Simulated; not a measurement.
# Co2TbB2, PBE: a self-consistent calculation at fixed positions

Program: an electronic-structure code (development build), plane waves with its own PAW datasets. The cell matches entry 1511007 of the Crystallography Open Database, at 1.027 times its volume per atom.

## Input

Lengths are in Å, energies in eV and positions fractional. Keys for the starting density, mixing and convergence are left out.

```yaml
crystal:
  lattice:
    - [0.0, 3.589205, 0.0]
    - [3.589205, 0.0, 0.0]
    - [1.794603, 1.794603, -4.75214]
  atoms:
    - { symbol: Co, position: [0.75, 0.25, 0.5] }
    - { symbol: Co, position: [0.25, 0.75, 0.5] }
    - { symbol: Tb, position: [0.0, 0.0, 0.0] }
    - { symbol: B, position: [0.375, 0.375, 0.25] }
    - { symbol: B, position: [0.625, 0.625, 0.75] }
kpoints:
  mp_grid: { grid: [5, 5, 4], shift: [0.0, 0.0, 0.0] }
magnetization:
  spin_polarized: false
scf:
  occupations: { method: fermi_dirac }
  lower_state_search: "off"
hamiltonian:
  pseudopotentials: { kind: paw }
  xc: pbe
basis:
  ecutwfc: 420
```

## Result

- Free energy: -20504.8377 eV per cell, -4100.9675 eV per atom (its zero depends on the PAW datasets)
- Energy extrapolated to zero smearing: -20504.4120 eV per cell
- Valence electrons: 59
- k-points at the start of the run: 33
- Spin: not polarised

Electrons near each atom are the smooth valence density's integral over a sphere (radii in Å: Co 1.39, Tb 1.40, B 1.15). The spheres may overlap, only waves up to 11 Å⁻¹ are summed, and the values aren't ionic charges.

| Atom | Electrons |
|---|---|
| Co 1 | 17.12 |
| Co 2 | 17.12 |
| Tb 3 | 16.92 |
| B 4 | 2.76 |
| B 5 | 2.76 |

Long-wave Fourier components of the smooth valence density, as its integral over the cell times exp(-iG·r), in electrons:

| h k l | d, Å | Re | Im |
|---|---|---|---|
| 0 0 1 | 4.752 | -14.7 | 0.00 |
| 0 1 0 | 3.358 | 10.3 | 0.00 |
| 0 1 1 | 3.358 | 10.3 | 0.00 |
| 1 0 0 | 3.358 | 10.3 | 0.00 |
| 1 0 1 | 3.358 | 10.3 | 0.00 |
| 1 1 1 | 2.538 | -10.8 | 0.00 |
| 1 -1 0 | 2.538 | -10.8 | 0.00 |
| 0 0 2 | 2.376 | 29.4 | 0.00 |
| 0 1 2 | 2.375 | 10.6 | 0.00 |
| 0 1 -1 | 2.375 | 10.6 | 0.00 |
| 1 0 2 | 2.375 | 10.6 | 0.00 |
| 1 0 -1 | 2.375 | 10.6 | 0.00 |
| 1 1 0 | 2.239 | 29.7 | 0.00 |
| 1 1 2 | 2.239 | 29.7 | 0.00 |

This state isn't known to be the ground state.
